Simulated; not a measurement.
# Fe4Se8, PBE: a self-consistent calculation at fixed positions

Program: an electronic-structure code (development build), plane waves with its own PAW datasets. The cell is a slab in vacuum. It was generated, and needn't be a real material.

## Input

Lengths are in Å, energies in eV and positions fractional. Keys for the starting density, mixing and convergence are left out.

```yaml
crystal:
  lattice:
    - [3.692933, 0.0, 0.0]
    - [0.047396, -6.017353, 0.0]
    - [0.0, 0.0, 25.56699499]
  atoms:
    - { symbol: Fe, position: [0.001703, 0.000635, 0.42426502] }
    - { symbol: Fe, position: [0.023998, 0.016658, 0.62040593] }
    - { symbol: Fe, position: [0.479523, 0.501301, 0.33245988] }
    - { symbol: Fe, position: [0.530809, 0.512568, 0.51859572] }
    - { symbol: Se, position: [0.014262, 0.356965, 0.46293608] }
    - { symbol: Se, position: [0.01907, 0.382637, 0.65564753] }
    - { symbol: Se, position: [0.047681, 0.664326, 0.38770081] }
    - { symbol: Se, position: [0.005525, 0.650594, 0.56811426] }
    - { symbol: Se, position: [0.497509, 0.130383, 0.36804958] }
    - { symbol: Se, position: [0.522252, 0.134975, 0.55848388] }
    - { symbol: Se, position: [0.49205, 0.876896, 0.48094569] }
    - { symbol: Se, position: [0.511027, 0.869381, 0.66754012] }
kpoints:
  mp_grid: { grid: [5, 3, 1], shift: [0.0, 0.0, 0.0] }
magnetization:
  spin_polarized: false
scf:
  occupations: { method: fermi_dirac }
  lower_state_search: "off"
hamiltonian:
  pseudopotentials: { kind: paw }
  xc: pbe
efield:
  axis: 3
  dipole_correction: true
basis:
  ecutwfc: 420
```

## Result

- Free energy: -61673.5572 eV per cell, -5139.4631 eV per atom (its zero depends on the PAW datasets)
- Energy extrapolated to zero smearing: -61673.3682 eV per cell
- Valence electrons: 192
- k-points at the start of the run: 8
- Spin: not polarised

Electrons near each atom are the smooth valence density's integral over a sphere (radii in Å: Fe 1.40, Se 1.40). The spheres may overlap, only waves up to 11 Å⁻¹ are summed, and the values aren't ionic charges.

| Atom | Electrons |
|---|---|
| Fe 1 | 16.09 |
| Fe 2 | 15.84 |
| Fe 3 | 15.31 |
| Fe 4 | 15.93 |
| Se 5 | 15.02 |
| Se 6 | 14.72 |
| Se 7 | 15.10 |
| Se 8 | 15.00 |
| Se 9 | 14.99 |
| Se 10 | 14.98 |
| Se 11 | 15.09 |
| Se 12 | 14.88 |

Long-wave Fourier components of the smooth valence density, as its integral over the cell times exp(-iG·r), in electrons:

| h k l | d, Å | Re | Im |
|---|---|---|---|
| 0 0 1 | 25.567 | -149 | 3.39 |
| 0 0 2 | 12.784 | 55.4 | -1.46 |
| 0 0 3 | 8.522 | 21.5 | -4.35 |
| 0 0 4 | 6.392 | -37.9 | 7.12 |
| 0 1 0 | 6.017 | 4.08 | 1.95 |
| 0 1 1 | 5.857 | -6.71 | 10.4 |
| 0 1 -1 | 5.857 | -2.18 | -13.6 |
| 0 1 2 | 5.444 | 4.16 | -7.76 |
| 0 1 -2 | 5.444 | 1.54 | 10.6 |
| 0 0 5 | 5.113 | 7.19 | -2.30 |
| 0 1 3 | 4.916 | 6.61 | -9.58 |
| 0 1 -3 | 4.916 | 3.24 | 5.64 |
| 0 1 4 | 4.381 | -19.8 | 25.5 |
| 0 1 -4 | 4.381 | -15.3 | -20.8 |

This state isn't known to be the ground state.
